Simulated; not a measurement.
# Y2Cr2O8, r2SCAN: a self-consistent calculation at fixed positions

Program: an electronic-structure code (development build), plane waves with its own PAW datasets. The cell matches entry 1008143 of the Crystallography Open Database, at 0.975 times its volume per atom.

## Input

Lengths are in Å, energies in eV and positions fractional. Keys for the starting density, mixing and convergence are left out.

```yaml
crystal:
  lattice:
    - [-3.526157, 3.526157, 3.09927]
    - [3.526157, -3.526157, 3.09927]
    - [3.526157, 3.526157, -3.09927]
  atoms:
    - { symbol: "Y", position: [0.0, 0.0, 0.0] }
    - { symbol: "Y", position: [0.75, 0.25, 0.5] }
    - { symbol: Cr, position: [0.5, 0.5, 0.0] }
    - { symbol: Cr, position: [0.25, 0.75, 0.5] }
    - { symbol: O, position: [0.514, 0.332, 0.182] }
    - { symbol: O, position: [0.082, 0.4, 0.318] }
    - { symbol: O, position: [0.15, 0.332, 0.818] }
    - { symbol: O, position: [0.082, 0.764, 0.682] }
    - { symbol: O, position: [0.236, 0.918, 0.318] }
    - { symbol: O, position: [0.668, 0.486, 0.818] }
    - { symbol: O, position: [0.6, 0.918, 0.682] }
    - { symbol: O, position: [0.668, 0.85, 0.182] }
kpoints:
  mp_grid: { grid: [4, 4, 4], shift: [0.0, 0.0, 0.0] }
magnetization:
  spin_polarized: false
scf:
  occupations: { method: gaussian, width: 0.0696 }
  lower_state_search: "off"
hamiltonian:
  pseudopotentials: { kind: paw }
  xc: r2scan
basis:
  ecutwfc: 500
```

## Result

- Free energy: -19045.8736 eV per cell, -1587.1561 eV per atom (its zero depends on the PAW datasets)
- Energy extrapolated to zero smearing: -19045.8541 eV per cell
- Valence electrons: 98
- k-points at the start of the run: 13
- Spin: not polarised

Electrons near each atom are the smooth valence density's integral over a sphere (radii in Å: Y 1.40, Cr 1.40, O 0.95). The spheres may overlap, only waves up to 11 Å⁻¹ are summed, and the values aren't ionic charges.

| Atom | Electrons |
|---|---|
| Y 1 | 8.87 |
| Y 2 | 8.87 |
| Cr 3 | 16.81 |
| Cr 4 | 16.81 |
| O 5 | 5.81 |
| O 6 | 5.81 |
| O 7 | 5.81 |
| O 8 | 5.81 |
| O 9 | 5.81 |
| O 10 | 5.81 |
| O 11 | 5.81 |
| O 12 | 5.81 |

Long-wave Fourier components of the smooth valence density, as its integral over the cell times exp(-iG·r), in electrons:

| h k l | d, Å | Re | Im |
|---|---|---|---|
| 0 1 0 | 4.656 | -5.81 | 5.81 |
| 0 1 -1 | 4.656 | -5.81 | -5.81 |
| 1 0 0 | 4.656 | -5.81 | -5.81 |
| 1 0 -1 | 4.656 | -5.81 | 5.81 |
| 1 -1 1 | 3.526 | 39.0 | 0.00 |
| 1 -1 -1 | 3.526 | 39.0 | 0.00 |
| 0 1 1 | 2.811 | -10.9 | -10.9 |
| 0 1 -2 | 2.811 | -10.9 | 10.9 |
| 1 0 1 | 2.811 | -10.9 | 10.9 |
| 1 0 -2 | 2.811 | -10.9 | -10.9 |
| 1 -2 0 | 2.811 | -10.9 | 10.9 |
| 1 -2 1 | 2.811 | -10.9 | -10.9 |
| 2 -1 0 | 2.811 | -10.9 | 10.9 |
| 2 -1 -1 | 2.811 | -10.9 | -10.9 |

This state isn't known to be the ground state.
